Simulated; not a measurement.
# Se2Ir, PBE: a self-consistent calculation at fixed positions

Program: an electronic-structure code (development build), plane waves with its own PAW datasets. The cell is a known structure type with other elements put in, at an estimated volume. It was generated, and needn't be a real material.

## Input

Lengths are in Å, energies in eV and positions fractional. Keys for the starting density, mixing and convergence are left out.

```yaml
crystal:
  lattice:
    - [1.876029, 3.249376, 0.0]
    - [-1.876029, 3.249376, 0.0]
    - [0.0, 0.0, 5.143097]
  atoms:
    - { symbol: Se, position: [0.3333, 0.3334, 0.7489] }
    - { symbol: Se, position: [0.6667, 0.6666, 0.2511] }
    - { symbol: Ir, position: [0.0, 0.0, 0.0] }
kpoints:
  mp_grid: { grid: [6, 6, 4], shift: [0.0, 0.0, 0.0] }
magnetization:
  spin_polarized: false
scf:
  occupations: { method: tetrahedron }
  lower_state_search: "off"
hamiltonian:
  pseudopotentials: { kind: paw }
  xc: pbe
basis:
  ecutwfc: 420
```

## Result

- Free energy: -22874.2242 eV per cell, -7624.7414 eV per atom (its zero depends on the PAW datasets)
- Valence electrons: 49
- k-points at the start of the run: 47
- Spin: not polarised

Electrons near each atom are the smooth valence density's integral over a sphere (radii in Å: Se 1.40, Ir 1.40). The spheres may overlap, only waves up to 11 Å⁻¹ are summed, and the values aren't ionic charges.

| Atom | Electrons |
|---|---|
| Se 1 | 15.03 |
| Se 2 | 15.03 |
| Ir 3 | 16.05 |

Long-wave Fourier components of the smooth valence density, as the integral over the cell of the density times exp(-iG·r), in electrons:

| h k l | d, Å | Re | Im |
|---|---|---|---|
| 0 0 1 | 5.143 | 13.8 | 0.00 |
| 0 1 0 | 3.249 | -0.67 | 0.00 |
| 1 0 0 | 3.249 | -0.66 | 0.00 |
| 1 1 0 | 3.249 | -0.66 | 0.00 |
| 0 1 1 | 2.747 | 26.7 | 0.00 |
| 0 1 -1 | 2.747 | -8.56 | 0.00 |
| 1 1 1 | 2.747 | -8.57 | 0.00 |
| 1 1 -1 | 2.747 | 26.7 | 0.00 |
| 1 0 1 | 2.747 | 26.7 | 0.00 |
| 1 0 -1 | 2.747 | -8.57 | 0.00 |
| 0 0 2 | 2.571 | -11.0 | 0.00 |
| 0 1 2 | 2.017 | 13.4 | 0.00 |
| 0 1 -2 | 2.017 | 13.8 | 0.00 |
| 1 0 2 | 2.017 | 13.4 | 0.00 |

This state isn't known to be the ground state.
